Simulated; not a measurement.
# CsF6Pb, a composed functional: a self-consistent calculation at fixed positions

Program: an electronic-structure code (development build), plane waves with its own PAW datasets. The cell is a crystal's, with a point defect. It was generated, and needn't be a real material.

## Input

Lengths are in Å, energies in eV and positions fractional. Keys for the starting density, mixing and convergence are left out.

```yaml
crystal:
  lattice:
    - [4.206087, 2.491377, 2.794528]
    - [-4.01096, 2.313701, 2.661481]
    - [-0.056308, -4.75436, 2.6859]
  atoms:
    - { symbol: Cs, position: [0.501131, 0.496967, 0.505395] }
    - { symbol: F, position: [0.713943, 0.792257, 0.103988] }
    - { symbol: F, position: [0.106657, 0.723205, 0.794659] }
    - { symbol: Pb, position: [0.785378, 0.084417, 0.718265] }
    - { symbol: F, position: [0.271983, 0.207297, 0.876886] }
    - { symbol: F, position: [0.920664, 0.279568, 0.232719] }
    - { symbol: F, position: [0.211303, 0.892206, 0.278534] }
    - { symbol: F, position: [0.989998, 0.005828, 0.989394] }
kpoints:
  mp_grid: { grid: [3, 4, 4], shift: [0.0, 0.5, 0.0] }
magnetization:
  spin_polarized: false
scf:
  occupations: { method: fermi_dirac, width: 0.0101 }
  lower_state_search: "off"
hamiltonian:
  pseudopotentials: { kind: paw }
  xc: { exchange: { rpbe: 0.62, b88: 0.38 }, correlation: vwn5 }
basis:
  ecutwfc: 420
```

## Result

- Free energy: -22686.9054 eV per cell, -2835.8632 eV per atom (its zero depends on the PAW datasets)
- Energy extrapolated to zero smearing: -22686.8994 eV per cell
- Valence electrons: 65
- k-points at the start of the run: 24
- Spin: not polarised

Electrons near each atom are the smooth valence density's integral over a sphere (radii in Å: Cs 1.40, F 0.96, Pb 1.40). The spheres may overlap, only waves up to 11 Å⁻¹ are summed, and the values aren't ionic charges.

| Atom | Electrons |
|---|---|
| Cs 1 | 6.72 |
| F 2 | 6.52 |
| F 3 | 6.50 |
| Pb 4 | 12.07 |
| F 5 | 6.55 |
| F 6 | 6.52 |
| F 7 | 6.49 |
| F 8 | 6.65 |

Long-wave Fourier components of the smooth valence density, as its integral over the cell times exp(-iG·r), in electrons:

| h k l | d, Å | Re | Im |
|---|---|---|---|
| 1 0 0 | 5.511 | 12.8 | 3.60 |
| 0 0 1 | 5.343 | 9.48 | 5.02 |
| 0 1 0 | 5.245 | 15.9 | -1.62 |
| 1 0 -1 | 4.202 | 10.9 | -1.12 |
| 1 -1 0 | 4.104 | 7.80 | 4.93 |
| 0 1 -1 | 4.048 | 5.74 | -2.02 |
| 1 1 0 | 3.554 | 13.1 | 1.97 |
| 1 0 1 | 3.552 | 9.35 | -0.59 |
| 0 1 1 | 3.498 | 13.1 | 4.78 |
| 1 1 -1 | 3.287 | 11.1 | -1.90 |
| 1 -1 -1 | 3.271 | 10.4 | -0.56 |
| 1 -1 1 | 3.238 | 7.84 | 0.72 |
| 2 0 0 | 2.755 | -9.03 | -0.57 |
| 1 1 1 | 2.713 | -22.5 | 1.35 |

This state isn't known to be the ground state.
